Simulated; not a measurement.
# Be4Sb2Tl2, RPBE with spin-orbit coupling: a self-consistent calculation at fixed positions

Program: an electronic-structure code (development build), plane waves with its own PAW datasets. The cell is a known structure type with other elements put in, at an estimated volume. It was generated, and needn't be a real material.

## Input

Lengths are in Å, energies in eV and positions fractional. Keys for the starting density, mixing and convergence are left out.

```yaml
crystal:
  lattice:
    - [3.629493, 0.0, 0.0]
    - [0.0, 3.907349, 0.0]
    - [0.0, 0.0, 10.419596]
  atoms:
    - { symbol: Be, position: [0.0, 0.5, 0.272] }
    - { symbol: Be, position: [0.5, 0.5, 0.772] }
    - { symbol: Be, position: [0.0, 0.5, 0.728] }
    - { symbol: Be, position: [0.5, 0.5, 0.228] }
    - { symbol: Sb, position: [0.0, 0.0, 0.0] }
    - { symbol: Sb, position: [0.5, 0.0, 0.5] }
    - { symbol: Tl, position: [0.5, 0.5, 0.0] }
    - { symbol: Tl, position: [0.0, 0.5, 0.5] }
kpoints:
  mp_grid: { grid: [5, 5, 2], shift: [0.0, 0.0, 0.0] }
magnetization:
  noncollinear: true
  spin_orbit: true
scf:
  occupations: { method: cold, width: 0.0234 }
hamiltonian:
  pseudopotentials: { kind: paw_fr }
  xc: rpbe
basis:
  ecutwfc: 420
```

## Result

- Free energy: -36342.4178 eV per cell, -4542.8022 eV per atom (its zero depends on the PAW datasets)
- Energy extrapolated to zero smearing: -36342.4177 eV per cell
- Valence electrons: 64
- k-points at the start of the run: 18
- Spin: spinor wavefunctions, with every site's spin moment under 0.01 μB

Electrons near each atom are the smooth valence density's integral over a sphere (radii in Å: Be 1.31, Sb 1.40, Tl 1.40). The spheres may overlap, only waves up to 11 Å⁻¹ are summed, and the values aren't ionic charges.

| Atom | Electrons |
|---|---|
| Be 1 | 2.01 |
| Be 2 | 2.01 |
| Be 3 | 2.01 |
| Be 4 | 2.01 |
| Sb 5 | 13.28 |
| Sb 6 | 13.28 |
| Tl 7 | 11.80 |
| Tl 8 | 11.80 |

Long-wave Fourier components of the smooth valence density, as its integral over the cell times exp(-iG·r), in electrons:

| h k l | d, Å | Re | Im |
|---|---|---|---|
| 0 0 2 | 5.210 | 39.6 | 0.00 |
| 0 1 0 | 3.907 | -0.12 | 0.00 |
| 1 0 1 | 3.428 | 3.54 | 0.00 |
| 1 0 -1 | 3.428 | 3.54 | 0.00 |
| 0 1 2 | 3.126 | 6.50 | 0.00 |
| 0 1 -2 | 3.126 | 6.50 | 0.00 |
| 0 0 4 | 2.605 | 28.4 | 0.00 |
| 1 1 1 | 2.577 | 27.1 | 0.00 |
| 1 1 -1 | 2.577 | 27.1 | 0.00 |
| 1 -1 1 | 2.577 | 27.1 | 0.00 |
| 1 -1 -1 | 2.577 | 27.1 | 0.00 |
| 1 0 3 | 2.509 | 4.27 | 0.00 |
| 1 0 -3 | 2.509 | 4.27 | 0.00 |
| 0 1 4 | 2.167 | 3.71 | 0.00 |

This state isn't known to be the ground state.
